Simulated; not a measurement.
# Nd3PrBe, PBEsol: a self-consistent calculation at fixed positions

Program: an electronic-structure code (development build), plane waves with its own PAW datasets. The cell is a known structure type with other elements put in, then strained and with its atoms displaced. It was generated, and needn't be a real material.

## Input

Lengths are in Å, energies in eV and positions fractional. Keys for the starting density, mixing and convergence are left out.

```yaml
crystal:
  lattice:
    - [4.736853, -0.03841, -0.006835]
    - [-0.03841, 4.795072, -0.083884]
    - [-0.006835, -0.083884, 4.930137]
  atoms:
    - { symbol: Nd, position: [0.49888, 0.471654, 0.990536] }
    - { symbol: Nd, position: [0.019771, 0.481561, 0.492776] }
    - { symbol: Nd, position: [0.491625, 0.995365, 0.520454] }
    - { symbol: Pr, position: [0.967537, 0.956472, 0.991453] }
    - { symbol: Be, position: [0.491635, 0.496905, 0.496353] }
kpoints:
  mp_grid: { grid: [4, 4, 4], shift: [0.5, 0.0, 0.5] }
magnetization:
  spin_polarized: false
scf:
  occupations: { method: methfessel_paxton, width: 0.1159 }
  lower_state_search: "off"
hamiltonian:
  pseudopotentials: { kind: paw }
  xc: pbesol
basis:
  ecutwfc: 420
```

## Result

- Free energy: -28631.4945 eV per cell, -5726.2989 eV per atom (its zero depends on the PAW datasets)
- Energy extrapolated to zero smearing: -28631.4928 eV per cell
- Valence electrons: 57
- k-points at the start of the run: 32
- Spin: not polarised

Electrons near each atom are the smooth valence density's integral over a sphere (radii in Å: Nd 1.40, Pr 1.40, Be 1.31). The spheres may overlap, only waves up to 11 Å⁻¹ are summed, and the values aren't ionic charges.

| Atom | Electrons |
|---|---|
| Nd 1 | 11.85 |
| Nd 2 | 11.91 |
| Nd 3 | 11.89 |
| Pr 4 | 10.60 |
| Be 5 | 2.83 |

Long-wave Fourier components of the smooth valence density, as its integral over the cell times exp(-iG·r), in electrons:

| h k l | d, Å | Re | Im |
|---|---|---|---|
| 0 0 1 | 4.928 | -2.43 | 1.95 |
| 0 1 0 | 4.793 | -2.57 | -0.24 |
| 1 0 0 | 4.736 | -2.70 | -0.10 |
| 0 1 -1 | 3.497 | -0.07 | -0.11 |
| 1 0 -1 | 3.420 | -0.14 | 4.12 |
| 1 0 1 | 3.409 | -0.28 | 1.30 |
| 1 -1 0 | 3.396 | 0.01 | -0.08 |
| 0 1 1 | 3.378 | -0.27 | 2.33 |
| 1 1 0 | 3.342 | -0.94 | 3.88 |
| 1 -1 1 | 2.826 | 22.3 | -2.59 |
| 1 1 -1 | 2.800 | 21.6 | 3.65 |
| 1 -1 -1 | 2.768 | 21.3 | -2.72 |
| 1 1 1 | 2.733 | 20.6 | 3.68 |
| 0 0 2 | 2.464 | 18.6 | 0.21 |

This state isn't known to be the ground state.
